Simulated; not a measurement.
# Zn4S4, a composed functional: a self-consistent calculation at fixed positions

Program: an electronic-structure code (development build), plane waves with its own PAW datasets. The cell matches entry 9013409 of the Crystallography Open Database, at 0.976 times its volume per atom.

## Input

Lengths are in Å, energies in eV and positions fractional. Keys for the starting density, mixing and convergence are left out.

```yaml
crystal:
  lattice:
    - [3.78292497, 0.0, 0.0]
    - [-1.89146249, 3.27610825, 0.0]
    - [0.0, 0.0, 12.35848064]
  atoms:
    - { symbol: Zn, position: [0.0, 0.0, 0.0] }
    - { symbol: Zn, position: [0.0, 0.0, 0.5] }
    - { symbol: Zn, position: [0.33333, 0.66667, 0.25] }
    - { symbol: Zn, position: [0.66666, 0.33333, 0.75] }
    - { symbol: S, position: [0.0, 0.0, 0.1875] }
    - { symbol: S, position: [0.0, 0.0, 0.6875] }
    - { symbol: S, position: [0.33333, 0.66667, 0.4375] }
    - { symbol: S, position: [0.66666, 0.33333, 0.9375] }
kpoints:
  mp_grid: { grid: [6, 6, 2], shift: [0.0, 0.0, 0.5] }
magnetization:
  spin_polarized: false
scf:
  occupations: { method: fermi_dirac, width: 0.0281 }
  lower_state_search: "off"
hamiltonian:
  pseudopotentials: { kind: paw }
  xc: { exchange: { b88: 0.84, rpbe: 0.16 }, correlation: vwn5 }
basis:
  ecutwfc: 420
```

## Result

- Free energy: -17141.2268 eV per cell, -2142.6533 eV per atom (its zero depends on the PAW datasets)
- Energy extrapolated to zero smearing: -17141.2268 eV per cell
- Valence electrons: 72
- k-points at the start of the run: 7
- Spin: not polarised

Electrons near each atom are the smooth valence density's integral over a sphere (radii in Å: Zn 1.40, S 1.32). The spheres may overlap, only waves up to 11 Å⁻¹ are summed, and the values aren't ionic charges.

| Atom | Electrons |
|---|---|
| Zn 1 | 11.57 |
| Zn 2 | 11.57 |
| Zn 3 | 11.57 |
| Zn 4 | 11.57 |
| S 5 | 5.53 |
| S 6 | 5.53 |
| S 7 | 5.54 |
| S 8 | 5.54 |

Long-wave Fourier components of the smooth valence density, as its integral over the cell times exp(-iG·r), in electrons:

| h k l | d, Å | Re | Im |
|---|---|---|---|
| 0 1 0 | 3.276 | 11.9 | 0.00 |
| 1 0 0 | 3.276 | 11.9 | 0.00 |
| 1 -1 0 | 3.276 | 11.9 | 0.00 |
| 0 1 1 | 3.167 | 17.0 | -4.74 |
| 0 1 -1 | 3.167 | -17.0 | -4.74 |
| 1 0 1 | 3.167 | -17.0 | 4.74 |
| 1 0 -1 | 3.167 | 17.0 | 4.74 |
| 1 -1 1 | 3.167 | 17.0 | -4.74 |
| 1 -1 -1 | 3.167 | -17.0 | -4.74 |
| 0 0 4 | 3.090 | 34.3 | 11.4 |
| 0 1 2 | 2.894 | 19.4 | -5.39 |
| 0 1 -2 | 2.894 | 19.4 | 5.39 |
| 1 0 2 | 2.894 | 19.4 | -5.39 |
| 1 0 -2 | 2.894 | 19.4 | 5.39 |

This state isn't known to be the ground state.
